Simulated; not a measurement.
# PbPd2Y, r2SCAN0: a self-consistent calculation at fixed positions

Program: an electronic-structure code (development build), plane waves with its own PAW datasets. The cell is strained, with displaced atoms. It was generated, and needn't be a real material.

## Input

Lengths are in Å, energies in eV and positions fractional. Keys for the starting density, mixing and convergence are left out.

```yaml
crystal:
  lattice:
    - [-0.046786, 3.402908, 3.438849]
    - [3.395524, -0.017073, 3.409136]
    - [3.373835, 3.351505, 0.004617]
  atoms:
    - { symbol: Pb, position: [0.025062, 0.932975, 0.035686] }
    - { symbol: Pd, position: [0.251609, 0.274186, 0.261231] }
    - { symbol: Pd, position: [0.734943, 0.736176, 0.737016] }
    - { symbol: "Y", position: [0.437561, 0.478158, 0.603231] }
kpoints:
  mp_grid: { grid: [3, 3, 3], shift: [0, 0, 0] }
magnetization:
  spin_polarized: false
scf:
  occupations: { method: fermi_dirac }
hamiltonian:
  pseudopotentials: { kind: paw }
  xc: r2scan0
basis:
  ecutwfc: 500
```

## Result

The hybrid ran on the mesh above. Its free energy and density were then corrected to a 5×5×5 mesh, by adding the change that an r2SCAN run showed between the two meshes.

- Free energy: -29749.5697 eV per cell, -7437.3924 eV per atom (its zero depends on the PAW datasets)
- Valence electrons: 61
- k-points at the start of the run: 14
- Spin: not polarised

Electrons near each atom are the smooth valence density's integral over a sphere (radii in Å: Pb 1.40, Pd 1.40, Y 1.40). The spheres may overlap, only waves up to 11 Å⁻¹ are summed, and the values aren't ionic charges.

| Atom | Electrons |
|---|---|
| Pb 1 | 12.23 |
| Pd 2 | 17.48 |
| Pd 3 | 17.44 |
| Y 4 | 8.94 |

Long-wave Fourier components of the smooth valence density, as the integral over the cell of the density times exp(-iG·r), in electrons:

| h k l | d, Å | Re | Im |
|---|---|---|---|
| 1 0 0 | 3.981 | 1.68 | -4.18 |
| 0 1 0 | 3.935 | -1.38 | 3.04 |
| 1 1 1 | 3.909 | 9.60 | 1.28 |
| 0 0 1 | 3.901 | 1.77 | 1.99 |
| 1 1 0 | 3.421 | -12.0 | 5.05 |
| 0 1 1 | 3.408 | -11.7 | -0.61 |
| 1 0 1 | 3.385 | -11.8 | -5.91 |
| 1 -1 0 | 2.426 | 27.7 | -0.69 |
| 1 0 -1 | 2.423 | 26.8 | 4.43 |
| 2 1 1 | 2.418 | 27.6 | 1.43 |
| 1 2 1 | 2.406 | 26.6 | 2.26 |
| 0 1 -1 | 2.394 | 26.1 | 5.34 |
| 1 1 2 | 2.378 | 25.9 | -3.23 |
| 2 1 0 | 2.074 | 6.21 | -1.80 |

This state isn't known to be the ground state.
